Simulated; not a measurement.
# Br8Au2Cs2, a composed functional: a self-consistent calculation at fixed positions

Program: an electronic-structure code (development build), plane waves with its own PAW datasets. The cell is a known structure type with other elements put in, at an estimated volume. It was generated, and needn't be a real material.

## Input

Lengths are in Å, energies in eV and positions fractional. Keys for the starting density, mixing and convergence are left out.

```yaml
crystal:
  lattice:
    - [6.45668, 0.0, 6.375577]
    - [0.0, 6.23733, 0.0]
    - [-3.880986, 0.0, 6.375577]
  atoms:
    - { symbol: Br, position: [0.1183, 0.9835, 0.26] }
    - { symbol: Br, position: [0.3817, 0.4835, 0.24] }
    - { symbol: Br, position: [0.8817, 0.0165, 0.74] }
    - { symbol: Br, position: [0.6183, 0.5165, 0.76] }
    - { symbol: Br, position: [0.1691, 0.2949, 0.8728] }
    - { symbol: Br, position: [0.3309, 0.7949, 0.6272] }
    - { symbol: Br, position: [0.8309, 0.7051, 0.1272] }
    - { symbol: Br, position: [0.6691, 0.2051, 0.3728] }
    - { symbol: Au, position: [0.0, 0.0, 0.0] }
    - { symbol: Au, position: [0.5, 0.5, 0.5] }
    - { symbol: Cs, position: [0.0, 0.5, 0.5] }
    - { symbol: Cs, position: [0.5, 0.0, 0.0] }
kpoints:
  mp_grid: { grid: [2, 3, 3], shift: [0.5, 0.0, 0.0] }
magnetization:
  spin_polarized: false
scf:
  occupations: { method: gaussian, width: 0.0924 }
  lower_state_search: "off"
hamiltonian:
  pseudopotentials: { kind: paw }
  xc: { exchange: { b88: 0.53, rpw86: 0.47 }, correlation: pbe }
basis:
  ecutwfc: 420
```

## Result

- Free energy: -60289.1879 eV per cell, -5024.0990 eV per atom (its zero depends on the PAW datasets)
- Energy extrapolated to zero smearing: -60289.1879 eV per cell
- Valence electrons: 112
- k-points at the start of the run: 6
- Spin: not polarised

Electrons near each atom are the smooth valence density's integral over a sphere (radii in Å: Br 1.40, Au 1.40, Cs 1.40). The spheres may overlap, only waves up to 11 Å⁻¹ are summed, and the values aren't ionic charges.

| Atom | Electrons |
|---|---|
| Br 1 | 6.11 |
| Br 2 | 6.11 |
| Br 3 | 6.11 |
| Br 4 | 6.11 |
| Br 5 | 6.07 |
| Br 6 | 6.07 |
| Br 7 | 6.07 |
| Br 8 | 6.07 |
| Au 9 | 17.93 |
| Au 10 | 17.93 |
| Cs 11 | 6.69 |
| Cs 12 | 6.69 |

Long-wave Fourier components of the smooth valence density, as the integral over the cell of the density times exp(-iG·r), in electrons:

| h k l | d, Å | Re | Im |
|---|---|---|---|
| 1 0 1 | 6.376 | 25.6 | 0.00 |
| 1 1 0 | 5.095 | 31.9 | 0.00 |
| 1 -1 0 | 5.095 | 31.9 | 0.00 |
| 1 0 -1 | 5.066 | 26.7 | 0.00 |
| 0 1 1 | 4.732 | 36.5 | 0.00 |
| 0 1 -1 | 4.732 | 36.5 | 0.00 |
| 1 1 1 | 4.458 | -3.32 | 0.00 |
| 1 -1 1 | 4.458 | 3.32 | 0.00 |
| 2 0 0 | 4.415 | 31.9 | 0.00 |
| 1 1 -1 | 3.933 | -16.7 | 0.00 |
| 1 -1 -1 | 3.933 | 16.7 | 0.00 |
| 0 0 2 | 3.632 | 19.3 | 0.00 |
| 2 1 0 | 3.604 | -10.7 | 0.00 |
| 2 -1 0 | 3.604 | 10.7 | 0.00 |

This state isn't known to be the ground state.
